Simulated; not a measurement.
# FeF6Rb2Na, PBE +U: a self-consistent calculation at fixed positions

Program: an electronic-structure code (development build), plane waves with its own PAW datasets. The cell is strained, with displaced atoms. It was generated, and needn't be a real material.

## Input

Lengths are in Å, energies in eV and positions fractional. Keys for the starting density, mixing and convergence are left out.

```yaml
crystal:
  lattice:
    - [0.004976, 4.116238, 4.126875]
    - [4.207208, 0.005914, 4.125937]
    - [4.250339, 4.158431, -0.037217]
  atoms:
    - { symbol: Fe, position: [0.007496, 0.964586, 0.014968] }
    - { symbol: F, position: [0.800012, 0.21528, 0.212749] }
    - { symbol: F, position: [0.238349, 0.729777, 0.250762] }
    - { symbol: F, position: [0.214725, 0.794399, 0.775509] }
    - { symbol: F, position: [0.792506, 0.226449, 0.800987] }
    - { symbol: F, position: [0.20427, 0.270844, 0.775892] }
    - { symbol: F, position: [0.747874, 0.789229, 0.228015] }
    - { symbol: Rb, position: [0.274055, 0.256754, 0.177551] }
    - { symbol: Rb, position: [0.750491, 0.741753, 0.743909] }
    - { symbol: Na, position: [0.509289, 0.562157, 0.444128] }
kpoints:
  mp_grid: { grid: [4, 4, 4], shift: [0.0, 0.0, 0.0] }
magnetization:
  spin_polarized: true
scf:
  occupations: { method: tetrahedron }
hamiltonian:
  pseudopotentials: { kind: paw }
  xc: pbe
  hubbard:
    projectors: all-electron-ortho-atomic
    sites: [{ species: Fe, l: d, u_eff: 1.09 }]
basis:
  ecutwfc: 420
```

## Result

- Free energy: -17358.9634 eV per cell, -1735.8963 eV per atom (its zero depends on the PAW datasets)
- Valence electrons: 85
- k-points at the start of the run: 36
- Spin: collinear
- Total spin moment of the cell: about 5.0 μB

Electrons near each atom are the smooth valence density's integral over a sphere (radii in Å: Fe 1.40, F 0.96, Rb 1.40, Na 1.40). The spheres may overlap, only waves up to 11 Å⁻¹ are summed, and the values aren't ionic charges. The spin moments are the program's own, from other spheres that don't overlap.

| Atom | Electrons | Spin moment, μB |
|---|---|---|
| Fe 1 | 16.99 | 3.71 |
| F 2 | 6.74 | 0.10 |
| F 3 | 6.75 | 0.10 |
| F 4 | 6.79 | 0.14 |
| F 5 | 6.77 | 0.14 |
| F 6 | 6.71 | 0.08 |
| F 7 | 6.80 | 0.12 |
| Rb 8 | 7.51 | 0.00 |
| Rb 9 | 7.49 | 0.00 |
| Na 10 | 8.78 | 0.00 |

Eigenvalues of the Hubbard occupation matrices (spin up; spin down):

- Fe 1 3d: 0.99 0.99 1.00 1.00 1.00; 0.11 0.12 0.13 0.23 0.25

Long-wave Fourier components of the smooth valence density, as its integral over the cell times exp(-iG·r), in electrons:

| h k l | d, Å | Re | Im |
|---|---|---|---|
| 0 0 1 | 4.860 | 15.2 | -3.52 |
| 1 1 1 | 4.802 | 11.5 | 0.89 |
| 1 0 0 | 4.795 | 12.1 | -0.26 |
| 0 1 0 | 4.794 | 9.38 | 5.51 |
| 0 1 1 | 4.226 | 22.5 | -4.42 |
| 1 1 0 | 4.145 | 20.4 | -0.13 |
| 1 0 1 | 4.134 | 21.9 | 3.08 |
| 1 0 -1 | 2.973 | 15.4 | -4.82 |
| 1 1 2 | 2.972 | 16.0 | 6.85 |
| 1 2 1 | 2.946 | 14.3 | 5.09 |
| 0 1 -1 | 2.940 | 13.0 | -4.98 |
| 1 -1 0 | 2.938 | 15.3 | 4.89 |
| 2 1 1 | 2.914 | 16.2 | 0.23 |
| 0 1 2 | 2.555 | 1.42 | -4.02 |

This state isn't known to be the ground state.
